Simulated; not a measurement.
# Na2C4Ag2N4, a composed functional: a self-consistent calculation at fixed positions

Program: an electronic-structure code (development build), plane waves with its own PAW datasets. The cell is a slab in vacuum. It was generated, and needn't be a real material.

## Input

Lengths are in Å, energies in eV and positions fractional. Keys for the starting density, mixing and convergence are left out.

```yaml
crystal:
  lattice:
    - [18.064957, 0.0, 0.0]
    - [0.160429, -3.914197, 0.0]
    - [0.0, 0.0, 11.628813]
  atoms:
    - { symbol: Na, position: [0.253996, 0.603262, 0.249013] }
    - { symbol: Na, position: [0.753974, 0.554272, 0.2587] }
    - { symbol: C, position: [0.891439, 0.077551, 0.199071] }
    - { symbol: C, position: [0.609725, 0.461119, 0.086049] }
    - { symbol: C, position: [0.11325, 0.569788, 0.0171] }
    - { symbol: C, position: [0.390627, 0.15379, 0.138953] }
    - { symbol: Ag, position: [0.502423, 0.317295, 0.109828] }
    - { symbol: Ag, position: [0.007212, 0.072662, 0.241891] }
    - { symbol: "N", position: [0.827542, 0.040208, 0.165067] }
    - { symbol: "N", position: [0.67517, 0.549472, 0.073128] }
    - { symbol: "N", position: [0.170248, 0.575579, 0.051565] }
    - { symbol: "N", position: [0.329413, 0.104988, 0.142861] }
kpoints:
  mp_grid: { grid: [1, 5, 1], shift: [0.5, 0.5, 0.0] }
magnetization:
  spin_polarized: false
scf:
  occupations: { method: fermi_dirac }
  lower_state_search: "off"
hamiltonian:
  pseudopotentials: { kind: paw }
  xc: { exchange: { b88: 0.41, rpw86: 0.59 }, correlation: pbe }
basis:
  ecutwfc: 420
```

## Result

- Free energy: -20791.0146 eV per cell, -1732.5845 eV per atom (its zero depends on the PAW datasets)
- Energy extrapolated to zero smearing: -20790.9857 eV per cell
- Valence electrons: 92
- k-points at the start of the run: 3
- Spin: not polarised

Electrons near each atom are the smooth valence density's integral over a sphere (radii in Å: Na 1.40, C 1.06, Ag 1.40, N 1.02). The spheres may overlap, only waves up to 11 Å⁻¹ are summed, and the values aren't ionic charges.

| Atom | Electrons |
|---|---|
| Na 1 | 8.09 |
| Na 2 | 8.13 |
| C 3 | 4.28 |
| C 4 | 4.27 |
| C 5 | 4.68 |
| C 6 | 4.69 |
| Ag 7 | 18.09 |
| Ag 8 | 17.84 |
| N 9 | 5.10 |
| N 10 | 5.04 |
| N 11 | 5.41 |
| N 12 | 5.37 |

Long-wave Fourier components of the smooth valence density, as its integral over the cell times exp(-iG·r), in electrons:

| h k l | d, Å | Re | Im |
|---|---|---|---|
| 1 0 0 | 18.050 | 0.02 | -0.57 |
| 0 0 1 | 11.629 | 41.0 | -67.8 |
| 1 0 1 | 9.776 | -11.9 | -7.89 |
| 1 0 -1 | 9.776 | -15.4 | 3.38 |
| 2 0 0 | 9.025 | 11.1 | -1.36 |
| 2 0 1 | 7.130 | 14.7 | -14.3 |
| 2 0 -1 | 7.130 | 1.85 | 0.85 |
| 3 0 0 | 6.017 | -0.36 | -1.97 |
| 0 0 2 | 5.814 | -24.3 | -41.9 |
| 1 0 2 | 5.534 | -19.7 | 14.6 |
| 1 0 -2 | 5.534 | -20.0 | -21.6 |
| 3 0 1 | 5.344 | -11.7 | -7.13 |
| 3 0 -1 | 5.344 | -11.1 | 5.50 |
| 2 0 2 | 4.888 | 3.14 | -26.3 |

This state isn't known to be the ground state.
